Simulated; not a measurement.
# Si4Ho2Ca4, PBE: a self-consistent calculation at fixed positions

Program: an electronic-structure code (development build), plane waves with its own PAW datasets. The cell is a known structure type with other elements put in, at an estimated volume. It was generated, and needn't be a real material.

## Input

Lengths are in Å, energies in eV and positions fractional. Keys for the starting density, mixing and convergence are left out.

```yaml
crystal:
  lattice:
    - [4.28029953, 4.28029953, 0.0]
    - [6.42044979, 2.14015026, -5.83015596]
    - [2.14015026, 6.42044979, -5.83015596]
  atoms:
    - { symbol: Si, position: [0.2722, 0.1139, 0.1139] }
    - { symbol: Si, position: [0.7722, 0.6139, 0.6139] }
    - { symbol: Si, position: [0.2278, 0.3861, 0.3861] }
    - { symbol: Si, position: [0.7278, 0.8861, 0.8861] }
    - { symbol: Ho, position: [0.0, 0.0, 0.0] }
    - { symbol: Ho, position: [0.5, 0.5, 0.5] }
    - { symbol: Ca, position: [0.25, 0.0, 0.5] }
    - { symbol: Ca, position: [0.75, 0.5, 0.0] }
    - { symbol: Ca, position: [0.25, 0.5, 0.0] }
    - { symbol: Ca, position: [0.75, 0.0, 0.5] }
kpoints:
  mp_grid: { grid: [4, 4, 4], shift: [0.0, 0.5, 0.5] }
magnetization:
  spin_polarized: true
scf:
  occupations: { method: fermi_dirac }
hamiltonian:
  pseudopotentials: { kind: paw }
  xc: pbe
basis:
  ecutwfc: 420
```

## Result

- Free energy: -32448.7267 eV per cell, -3244.8727 eV per atom (its zero depends on the PAW datasets)
- Energy extrapolated to zero smearing: -32448.5678 eV per cell
- Valence electrons: 98
- k-points at the start of the run: 32 (the crystal's symmetry wasn't imposed)
- Spin: collinear
- Total spin moment of the cell: about 7.4 μB

Electrons near each atom are the smooth valence density's integral over a sphere (radii in Å: Si 1.40, Ho 1.40, Ca 1.40). The spheres may overlap, only waves up to 11 Å⁻¹ are summed, and the values aren't ionic charges. The spin moments are the program's own, from other spheres that don't overlap.

| Atom | Electrons | Spin moment, μB |
|---|---|---|
| Si 1 | 3.42 | -0.01 |
| Si 2 | 3.42 | -0.01 |
| Si 3 | 3.42 | -0.01 |
| Si 4 | 3.42 | -0.01 |
| Ho 5 | 18.77 | 3.63 |
| Ho 6 | 18.77 | 3.63 |
| Ca 7 | 8.90 | 0.01 |
| Ca 8 | 8.90 | 0.01 |
| Ca 9 | 8.90 | 0.01 |
| Ca 10 | 8.90 | 0.01 |

Long-wave Fourier components of the smooth valence density, as its integral over the cell times exp(-iG·r), in electrons:

| h k l | d, Å | Re | Im |
|---|---|---|---|
| 0 1 1 | 5.830 | 4.80 | 0.00 |
| 1 1 2 | 4.018 | 25.6 | 0.00 |
| 1 2 1 | 4.018 | 25.6 | 0.00 |
| 1 0 1 | 4.018 | 25.6 | 0.00 |
| 1 1 0 | 4.018 | 25.6 | 0.00 |
| 0 1 -1 | 3.027 | 8.82 | 0.00 |
| 2 2 2 | 3.027 | 8.81 | 0.00 |
| 0 2 2 | 2.915 | 44.1 | 0.00 |
| 1 2 3 | 2.877 | 28.6 | 0.00 |
| 1 3 2 | 2.877 | 28.6 | 0.00 |
| 1 0 -1 | 2.877 | 28.6 | 0.00 |
| 1 -1 0 | 2.877 | 28.6 | 0.00 |
| 2 3 3 | 2.686 | 45.5 | 0.00 |
| 0 0 2 | 2.686 | 45.5 | 0.00 |

This state isn't known to be the ground state. An open f shell has many self-consistent states, and a run often ends in a higher one.
